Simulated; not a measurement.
# Ca2Ge4P4, r2SCAN: a self-consistent calculation at fixed positions

Program: an electronic-structure code (development build), plane waves with its own PAW datasets. The cell is a known structure type with other elements put in, at an estimated volume. It was generated, and needn't be a real material.

## Input

Lengths are in Å, energies in eV and positions fractional. Keys for the starting density, mixing and convergence are left out.

```yaml
crystal:
  lattice:
    - [1.942085, 3.363787, 0.0]
    - [-1.942085, 3.363787, 0.0]
    - [0.0, 0.0, 16.811448]
  atoms:
    - { symbol: Ca, position: [0.0, 0.0, 0.5] }
    - { symbol: Ca, position: [0.0, 0.0, 0.0] }
    - { symbol: Ge, position: [0.6667, 0.6666, 0.32934] }
    - { symbol: Ge, position: [0.3334, 0.3333, 0.82934] }
    - { symbol: Ge, position: [0.6667, 0.6666, 0.17066] }
    - { symbol: Ge, position: [0.3333, 0.3333, 0.67066] }
    - { symbol: P, position: [0.3333, 0.3334, 0.39679] }
    - { symbol: P, position: [0.6666, 0.6667, 0.89679] }
    - { symbol: P, position: [0.3333, 0.3334, 0.10321] }
    - { symbol: P, position: [0.6667, 0.6667, 0.60321] }
kpoints:
  mp_grid: { grid: [5, 5, 1], shift: [0.0, 0.0, 0.0] }
magnetization:
  spin_polarized: false
scf:
  occupations: { method: fermi_dirac }
  lower_state_search: "off"
hamiltonian:
  pseudopotentials: { kind: paw }
  xc: r2scan
basis:
  ecutwfc: 500
```

## Result

- Free energy: -23894.7061 eV per cell, -2389.4706 eV per atom (its zero depends on the PAW datasets)
- Energy extrapolated to zero smearing: -23894.6539 eV per cell
- Valence electrons: 96
- k-points at the start of the run: 9
- Spin: not polarised

Electrons near each atom are the smooth valence density's integral over a sphere (radii in Å: Ca 1.40, Ge 1.40, P 1.39). The spheres may overlap, only waves up to 11 Å⁻¹ are summed, and the values aren't ionic charges.

| Atom | Electrons |
|---|---|
| Ca 1 | 8.61 |
| Ca 2 | 8.61 |
| Ge 3 | 12.84 |
| Ge 4 | 12.84 |
| Ge 5 | 12.84 |
| Ge 6 | 12.84 |
| P 7 | 4.64 |
| P 8 | 4.64 |
| P 9 | 4.64 |
| P 10 | 4.64 |

Long-wave Fourier components of the smooth valence density, as its integral over the cell times exp(-iG·r), in electrons:

| h k l | d, Å | Re | Im |
|---|---|---|---|
| 0 0 2 | 8.406 | -5.68 | 0.00 |
| 0 0 4 | 4.203 | -14.5 | 0.00 |
| 0 1 0 | 3.364 | -12.9 | 0.00 |
| 1 0 0 | 3.364 | -12.9 | 0.00 |
| 1 1 0 | 3.364 | -12.9 | 0.00 |
| 0 1 1 | 3.298 | 26.3 | 0.01 |
| 0 1 -1 | 3.298 | -26.3 | -0.01 |
| 1 0 1 | 3.298 | 26.3 | 0.00 |
| 1 0 -1 | 3.298 | -26.3 | 0.01 |
| 1 1 1 | 3.298 | -26.3 | 0.00 |
| 1 1 -1 | 3.298 | 26.3 | 0.01 |
| 0 1 2 | 3.123 | 21.3 | 0.00 |
| 0 1 -2 | 3.123 | 21.3 | 0.00 |
| 1 0 2 | 3.123 | 21.3 | -0.01 |

This state isn't known to be the ground state.
